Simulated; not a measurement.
# P8Zn4, r2SCAN: a self-consistent calculation at fixed positions

Program: an electronic-structure code (development build), plane waves with its own PAW datasets. The cell is a known structure type with other elements put in, then strained and with its atoms displaced. It was generated, and needn't be a real material.

## Input

Lengths are in Å, energies in eV and positions fractional. Keys for the starting density, mixing and convergence are left out.

```yaml
crystal:
  lattice:
    - [9.432525, 0.00038, 0.021116]
    - [0.000208, 5.150662, 0.009644]
    - [0.011029, 0.009222, 4.939048]
  atoms:
    - { symbol: P, position: [0.992097, 0.271786, 0.926606] }
    - { symbol: P, position: [0.009401, 0.721487, 0.439733] }
    - { symbol: P, position: [0.501463, 0.760707, 0.432284] }
    - { symbol: P, position: [0.489223, 0.233865, 0.938214] }
    - { symbol: P, position: [0.114932, 0.440093, 0.586781] }
    - { symbol: P, position: [0.877508, 0.548257, 0.08935] }
    - { symbol: P, position: [0.380822, 0.944313, 0.076317] }
    - { symbol: P, position: [0.624911, 0.04757, 0.582751] }
    - { symbol: Zn, position: [0.152686, 0.1078, 0.255188] }
    - { symbol: Zn, position: [0.847946, 0.88116, 0.761705] }
    - { symbol: Zn, position: [0.344741, 0.596589, 0.760241] }
    - { symbol: Zn, position: [0.654516, 0.397684, 0.265976] }
kpoints:
  mp_grid: { grid: [2, 4, 4], shift: [0.5, 0.0, 0.0] }
magnetization:
  spin_polarized: false
scf:
  occupations: { method: fermi_dirac, width: 0.0133 }
  lower_state_search: "off"
hamiltonian:
  pseudopotentials: { kind: paw }
  xc: r2scan
basis:
  ecutwfc: 500
```

## Result

- Free energy: -19377.7783 eV per cell, -1614.8149 eV per atom (its zero depends on the PAW datasets)
- Energy extrapolated to zero smearing: -19377.7783 eV per cell
- Valence electrons: 88
- k-points at the start of the run: 16
- Spin: not polarised

Electrons near each atom are the smooth valence density's integral over a sphere (radii in Å: P 1.39, Zn 1.40). The spheres may overlap, only waves up to 11 Å⁻¹ are summed, and the values aren't ionic charges.

| Atom | Electrons |
|---|---|
| P 1 | 5.07 |
| P 2 | 5.08 |
| P 3 | 4.93 |
| P 4 | 4.99 |
| P 5 | 5.16 |
| P 6 | 5.01 |
| P 7 | 5.04 |
| P 8 | 4.86 |
| Zn 9 | 11.34 |
| Zn 10 | 11.40 |
| Zn 11 | 11.40 |
| Zn 12 | 11.39 |

Long-wave Fourier components of the smooth valence density, as its integral over the cell times exp(-iG·r), in electrons:

| h k l | d, Å | Re | Im |
|---|---|---|---|
| 1 0 0 | 9.432 | 0.43 | -0.08 |
| 0 1 0 | 5.151 | -1.60 | 0.15 |
| 0 0 1 | 4.939 | 0.03 | 0.22 |
| 2 0 0 | 4.716 | -0.38 | 0.33 |
| 1 1 0 | 4.521 | 6.72 | -0.08 |
| 1 -1 0 | 4.520 | 8.60 | -0.41 |
| 1 0 1 | 4.383 | 0.34 | -0.22 |
| 1 0 -1 | 4.367 | -0.18 | -0.94 |
| 0 1 1 | 3.571 | -16.6 | -5.00 |
| 0 1 -1 | 3.558 | 18.1 | -4.06 |
| 2 1 0 | 3.478 | -22.9 | -0.66 |
| 2 -1 0 | 3.478 | 23.4 | -0.48 |
| 2 0 1 | 3.419 | -29.8 | 11.0 |
| 2 0 -1 | 3.403 | 29.5 | 10.7 |

This state isn't known to be the ground state.
